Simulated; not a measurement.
# Ru6Pb2, PBE: a self-consistent calculation at fixed positions

Program: an electronic-structure code (development build), plane waves with its own PAW datasets. The cell is a known structure type with other elements put in, then strained and with its atoms displaced. It was generated, and needn't be a real material.

## Input

Lengths are in Å, energies in eV and positions fractional. Keys for the starting density, mixing and convergence are left out.

```yaml
crystal:
  lattice:
    - [5.056362, -0.211356, 0.162677]
    - [-0.211356, 5.083125, 0.104985]
    - [0.162677, 0.104985, 5.235315]
  atoms:
    - { symbol: Ru, position: [0.244344, 0.998817, 0.501067] }
    - { symbol: Ru, position: [0.512185, 0.746721, 0.996222] }
    - { symbol: Ru, position: [0.742169, 0.994259, 0.504666] }
    - { symbol: Ru, position: [0.49481, 0.249406, 0.995917] }
    - { symbol: Ru, position: [0.996314, 0.500386, 0.762655] }
    - { symbol: Ru, position: [0.030158, 0.497655, 0.246568] }
    - { symbol: Pb, position: [0.980535, 0.983863, 0.008843] }
    - { symbol: Pb, position: [0.497655, 0.503869, 0.516716] }
kpoints:
  mp_grid: { grid: [4, 4, 4], shift: [0.5, 0.0, 0.5] }
magnetization:
  spin_polarized: false
scf:
  occupations: { method: fermi_dirac }
  lower_state_search: "off"
hamiltonian:
  pseudopotentials: { kind: paw }
  xc: pbe
basis:
  ecutwfc: 420
```

## Result

- Free energy: -59078.4921 eV per cell, -7384.8115 eV per atom (its zero depends on the PAW datasets)
- Energy extrapolated to zero smearing: -59078.2688 eV per cell
- Valence electrons: 124
- k-points at the start of the run: 32
- Spin: not polarised

Electrons near each atom are the smooth valence density's integral over a sphere (radii in Å: Ru 1.40, Pb 1.40). The spheres may overlap, only waves up to 11 Å⁻¹ are summed, and the values aren't ionic charges.

| Atom | Electrons |
|---|---|
| Ru 1 | 15.09 |
| Ru 2 | 15.18 |
| Ru 3 | 15.13 |
| Ru 4 | 15.09 |
| Ru 5 | 15.08 |
| Ru 6 | 15.06 |
| Pb 7 | 12.35 |
| Pb 8 | 12.32 |

Long-wave Fourier components of the smooth valence density, as its integral over the cell times exp(-iG·r), in electrons:

| h k l | d, Å | Re | Im |
|---|---|---|---|
| 0 0 1 | 5.223 | 1.39 | 1.65 |
| 0 1 0 | 5.066 | -0.29 | 1.79 |
| 1 0 0 | 5.035 | -0.44 | -0.44 |
| 1 0 1 | 3.751 | -6.04 | -0.14 |
| 1 -1 0 | 3.734 | -2.80 | 2.54 |
| 0 1 1 | 3.721 | -6.25 | -0.81 |
| 0 1 -1 | 3.558 | -5.87 | 1.17 |
| 1 0 -1 | 3.511 | -0.91 | 3.44 |
| 1 1 0 | 3.428 | -6.12 | 3.45 |
| 1 -1 1 | 3.061 | 2.17 | 0.07 |
| 1 -1 -1 | 3.015 | -1.87 | -0.39 |
| 1 1 1 | 2.970 | 0.13 | 1.98 |
| 1 1 -1 | 2.772 | -3.13 | 1.43 |
| 0 0 2 | 2.612 | 29.4 | -0.84 |

This state isn't known to be the ground state.
